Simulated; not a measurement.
# Au4Eu4In4, PBE: a self-consistent calculation at fixed positions

Program: an electronic-structure code (development build), plane waves with its own PAW datasets. The cell is a slab in vacuum. It was generated, and needn't be a real material.

## Input

Lengths are in Å, energies in eV and positions fractional. Keys for the starting density, mixing and convergence are left out.

```yaml
crystal:
  lattice:
    - [11.383648, 0.0, 0.0]
    - [-0.044772, 4.761605, 0.0]
    - [0.0, 0.0, 15.709366]
  atoms:
    - { symbol: Au, position: [0.905382, 0.247266, 0.2502] }
    - { symbol: Au, position: [0.173406, 0.701854, 0.04512] }
    - { symbol: Au, position: [0.299426, 0.298167, 0.32389] }
    - { symbol: Au, position: [0.544534, 0.734127, 0.112692] }
    - { symbol: Eu, position: [0.644226, 0.174041, 0.254818] }
    - { symbol: Eu, position: [0.130964, 0.795579, 0.241178] }
    - { symbol: Eu, position: [0.351655, 0.227525, 0.114883] }
    - { symbol: Eu, position: [0.836753, 0.708174, 0.109675] }
    - { symbol: In, position: [0.054119, 0.293808, 0.075867] }
    - { symbol: In, position: [0.874334, 0.828207, 0.303001] }
    - { symbol: In, position: [0.60561, 0.22352, 0.018801] }
    - { symbol: In, position: [0.422191, 0.77955, 0.273906] }
kpoints:
  mp_grid: { grid: [2, 4, 1], shift: [0.0, 0.5, 0.0] }
magnetization:
  spin_polarized: false
scf:
  occupations: { method: fermi_dirac }
  lower_state_search: "off"
hamiltonian:
  pseudopotentials: { kind: paw }
  xc: pbe
basis:
  ecutwfc: 420
```

## Result

- Free energy: -110027.1853 eV per cell, -9168.9321 eV per atom (its zero depends on the PAW datasets)
- Energy extrapolated to zero smearing: -110025.3216 eV per cell
- Valence electrons: 196
- k-points at the start of the run: 4
- Spin: not polarised

Electrons near each atom are the smooth valence density's integral over a sphere (radii in Å: Au 1.40, Eu 1.40, In 1.40). The spheres may overlap, only waves up to 11 Å⁻¹ are summed, and the values aren't ionic charges.

| Atom | Electrons |
|---|---|
| Au 1 | 18.12 |
| Au 2 | 17.88 |
| Au 3 | 17.75 |
| Au 4 | 17.81 |
| Eu 5 | 14.70 |
| Eu 6 | 14.69 |
| Eu 7 | 14.68 |
| Eu 8 | 14.69 |
| In 9 | 11.57 |
| In 10 | 11.93 |
| In 11 | 11.37 |
| In 12 | 11.47 |

Long-wave Fourier components of the smooth valence density, as its integral over the cell times exp(-iG·r), in electrons:

| h k l | d, Å | Re | Im |
|---|---|---|---|
| 0 0 1 | 15.709 | 67.1 | -139 |
| 1 0 0 | 11.383 | -0.05 | -10.2 |
| 1 0 1 | 9.218 | -6.98 | -4.79 |
| 1 0 -1 | 9.218 | 0.75 | 0.55 |
| 0 0 2 | 7.855 | -38.5 | -45.3 |
| 1 0 2 | 6.465 | -3.16 | -5.70 |
| 1 0 -2 | 6.465 | -10.1 | -11.2 |
| 2 0 0 | 5.692 | -0.41 | 3.49 |
| 2 0 1 | 5.351 | 27.0 | -25.6 |
| 2 0 -1 | 5.351 | -9.56 | -26.4 |
| 0 0 3 | 5.237 | 27.5 | -1.90 |
| 0 1 0 | 4.762 | 3.13 | -0.26 |
| 1 0 3 | 4.757 | -10.5 | -3.85 |
| 1 0 -3 | 4.757 | 16.2 | -23.1 |

This state isn't known to be the ground state.
